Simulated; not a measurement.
# GdCa, a composed functional: a self-consistent calculation at fixed positions

Program: an electronic-structure code (development build), plane waves with its own PAW datasets. The cell is a known structure type with other elements put in, at an estimated volume. It was generated, and needn't be a real material.

## Input

Lengths are in Å, energies in eV and positions fractional. Keys for the starting density, mixing and convergence are left out.

```yaml
crystal:
  lattice:
    - [0.0, 2.95239548, 2.95239548]
    - [2.95239548, 0.0, 2.95239548]
    - [2.95239548, 2.95239548, 0.0]
  atoms:
    - { symbol: Gd, position: [0.0, 0.0, 0.0], spin: 7.0 }
    - { symbol: Ca, position: [0.5, 0.5, 0.5], spin: 0.0 }
kpoints:
  mp_grid: { grid: [3, 3, 3], shift: [0, 0, 0] }
magnetization:
  spin_polarized: true
scf:
  occupations: { method: fermi_dirac, width: 0.0217 }
hamiltonian:
  pseudopotentials: { kind: paw }
  xc:
    exchange: pbe
    correlation: pbe
    exx: { coeff: 0.311, omega: 0.131 }
basis:
  ecutwfc: 420
```

## Result

The hybrid ran on the mesh above. Its free energy and density were then corrected to a 5×5×5 mesh, by adding the change that a PBE run showed between the two meshes.

- Free energy: -11150.8545 eV per cell, -5575.4272 eV per atom (its zero depends on the PAW datasets)
- Valence electrons: 28
- Spin: collinear
- Total spin moment of the cell: about 7.8 μB

Electrons near each atom are the smooth valence density's integral over a sphere (radii in Å: Gd 1.40, Ca 1.40). The spheres may overlap, only waves up to 11 Å⁻¹ are summed, and the values aren't ionic charges. The spin moments are the program's own, from other spheres that don't overlap.

| Atom | Electrons | Spin moment, μB |
|---|---|---|
| Gd 1 | 15.86 | 7.36 |
| Ca 2 | 8.74 | 0.14 |

Long-wave Fourier components of the smooth valence density, as its integral over the cell times exp(-iG·r), in electrons:

| h k l | d, Å | Re | Im |
|---|---|---|---|
| 0 0 1 | 3.409 | 5.28 | 0.00 |
| 0 1 0 | 3.409 | 5.31 | 0.00 |
| 1 0 0 | 3.409 | 5.31 | 0.00 |
| 1 1 1 | 3.409 | 5.28 | 0.00 |
| 0 1 1 | 2.952 | 15.5 | 0.00 |
| 1 0 1 | 2.952 | 15.5 | 0.00 |
| 1 1 0 | 2.952 | 15.5 | 0.00 |
| 0 1 -1 | 2.088 | 10.8 | 0.00 |
| 1 0 -1 | 2.088 | 10.8 | 0.00 |
| 1 1 2 | 2.088 | 10.9 | 0.00 |
| 1 2 1 | 2.088 | 10.8 | 0.00 |
| 1 -1 0 | 2.088 | 10.9 | 0.00 |
| 2 1 1 | 2.088 | 10.8 | 0.00 |
| 1 1 -1 | 1.780 | 2.32 | 0.00 |

This state isn't known to be the ground state.
